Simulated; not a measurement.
# MoPt6CoLa2, HSE06: a self-consistent calculation at fixed positions

Program: an electronic-structure code (development build), plane waves with its own PAW datasets. The cell is a known structure type with other elements put in, at an estimated volume. It was generated, and needn't be a real material.

## Input

Lengths are in Å, energies in eV and positions fractional. Keys for the starting density, mixing and convergence are left out.

```yaml
crystal:
  lattice:
    - [0.0, 4.373576, 4.373576]
    - [4.373576, 0.0, 4.373576]
    - [4.373576, 4.373576, 0.0]
  atoms:
    - { symbol: Mo, position: [0.0, 0.0, 0.0] }
    - { symbol: Pt, position: [0.75, 0.25, 0.25] }
    - { symbol: Pt, position: [0.25, 0.75, 0.25] }
    - { symbol: Pt, position: [0.25, 0.75, 0.75] }
    - { symbol: Pt, position: [0.75, 0.25, 0.75] }
    - { symbol: Pt, position: [0.25, 0.25, 0.75] }
    - { symbol: Pt, position: [0.75, 0.75, 0.25] }
    - { symbol: Co, position: [0.5, 0.5, 0.5] }
    - { symbol: La, position: [0.25, 0.25, 0.25] }
    - { symbol: La, position: [0.75, 0.75, 0.75] }
kpoints:
  mp_grid: { grid: [2, 2, 2], shift: [0, 0, 0] }
magnetization:
  spin_polarized: false
scf:
  occupations: { method: fermi_dirac, width: 0.0356 }
hamiltonian:
  pseudopotentials: { kind: paw }
  xc: hse06
basis:
  ecutwfc: 420
```

## Result

The hybrid ran on the mesh above. Its free energy and density were then corrected to a 4×4×4 mesh, by adding the change that a PBE run showed between the two meshes.

- Free energy: -97735.7824 eV per cell, -9773.5782 eV per atom (its zero depends on the PAW datasets)
- Valence electrons: 161
- k-points at the start of the run: 3
- Spin: not polarised

Electrons near each atom are the smooth valence density's integral over a sphere (radii in Å: Mo 1.40, Pt 1.40, Co 1.39, La 1.40). The spheres may overlap, only waves up to 11 Å⁻¹ are summed, and the values aren't ionic charges.

| Atom | Electrons |
|---|---|
| Mo 1 | 15.07 |
| Pt 2 | 17.63 |
| Pt 3 | 17.63 |
| Pt 4 | 17.63 |
| Pt 5 | 17.63 |
| Pt 6 | 17.63 |
| Pt 7 | 17.63 |
| Co 8 | 18.92 |
| La 9 | 8.28 |
| La 10 | 8.28 |

Long-wave Fourier components of the smooth valence density, as its integral over the cell times exp(-iG·r), in electrons:

| h k l | d, Å | Re | Im |
|---|---|---|---|
| 0 0 1 | 5.050 | -4.05 | 0.00 |
| 0 1 0 | 5.050 | -4.05 | 0.00 |
| 1 0 0 | 5.050 | -4.05 | 0.00 |
| 1 1 1 | 5.050 | -4.05 | 0.00 |
| 0 1 1 | 4.374 | 40.1 | 0.00 |
| 1 0 1 | 4.374 | 40.1 | 0.00 |
| 1 1 0 | 4.374 | 40.1 | 0.00 |
| 0 1 -1 | 3.093 | 6.71 | 0.00 |
| 1 0 -1 | 3.093 | 6.71 | 0.00 |
| 1 1 2 | 3.093 | 6.71 | 0.00 |
| 1 2 1 | 3.093 | 6.71 | 0.00 |
| 1 -1 0 | 3.093 | 6.71 | 0.00 |
| 2 1 1 | 3.093 | 6.71 | 0.00 |
| 0 1 2 | 2.637 | -5.22 | 0.00 |

This state isn't known to be the ground state.
